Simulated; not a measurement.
# Ca2Ni2N4, r2SCAN: a self-consistent calculation at fixed positions

Program: an electronic-structure code (development build), plane waves with its own PAW datasets. The cell is a known structure type with other elements put in, at an estimated volume. It was generated, and needn't be a real material.

## Input

Lengths are in Å, energies in eV and positions fractional. Keys for the starting density, mixing and convergence are left out.

```yaml
crystal:
  lattice:
    - [3.8881685, 0.0, 0.0]
    - [0.0, 3.56873918, 0.0]
    - [0.0, 0.0, 7.44950043]
  atoms:
    - { symbol: Ca, position: [0.25, 0.75, 0.849] }
    - { symbol: Ca, position: [0.75, 0.25, 0.151] }
    - { symbol: Ni, position: [0.25, 0.75, 0.414] }
    - { symbol: Ni, position: [0.75, 0.25, 0.586] }
    - { symbol: "N", position: [0.25, 0.25, 0.5255] }
    - { symbol: "N", position: [0.75, 0.75, 0.4745] }
    - { symbol: "N", position: [0.25, 0.75, 0.1632] }
    - { symbol: "N", position: [0.75, 0.25, 0.8368] }
kpoints:
  mp_grid: { grid: [5, 5, 3], shift: [0.5, 0.0, 0.5] }
magnetization:
  spin_polarized: false
scf:
  occupations: { method: fermi_dirac }
  lower_state_search: "off"
hamiltonian:
  pseudopotentials: { kind: paw }
  xc: r2scan
basis:
  ecutwfc: 500
```

## Result

- Free energy: -16874.2536 eV per cell, -2109.2817 eV per atom (its zero depends on the PAW datasets)
- Energy extrapolated to zero smearing: -16874.1541 eV per cell
- Valence electrons: 76
- k-points at the start of the run: 18
- Spin: not polarised

Electrons near each atom are the smooth valence density's integral over a sphere (radii in Å: Ca 1.40, Ni 1.38, N 1.02). The spheres may overlap, only waves up to 11 Å⁻¹ are summed, and the values aren't ionic charges.

| Atom | Electrons |
|---|---|
| Ca 1 | 8.49 |
| Ca 2 | 8.49 |
| Ni 3 | 18.37 |
| Ni 4 | 18.37 |
| N 5 | 4.76 |
| N 6 | 4.76 |
| N 7 | 4.73 |
| N 8 | 4.73 |

Long-wave Fourier components of the smooth valence density, as its integral over the cell times exp(-iG·r), in electrons:

| h k l | d, Å | Re | Im |
|---|---|---|---|
| 0 0 1 | 7.449 | -23.2 | 0.00 |
| 0 0 2 | 3.725 | 13.3 | 0.00 |
| 1 0 1 | 3.447 | -9.98 | 0.00 |
| 1 0 -1 | 3.447 | 9.98 | 0.00 |
| 0 1 1 | 3.219 | 12.1 | 0.00 |
| 0 1 -1 | 3.219 | -12.1 | 0.00 |
| 1 0 2 | 2.690 | 24.7 | 0.00 |
| 1 0 -2 | 2.690 | -24.7 | 0.00 |
| 1 1 0 | 2.629 | 35.2 | 0.00 |
| 1 -1 0 | 2.629 | -35.2 | 0.00 |
| 0 1 2 | 2.577 | -27.8 | 0.00 |
| 0 1 -2 | 2.577 | 27.8 | 0.00 |
| 0 0 3 | 2.483 | -18.5 | 0.00 |
| 1 1 1 | 2.479 | -6.90 | 0.00 |

This state isn't known to be the ground state.
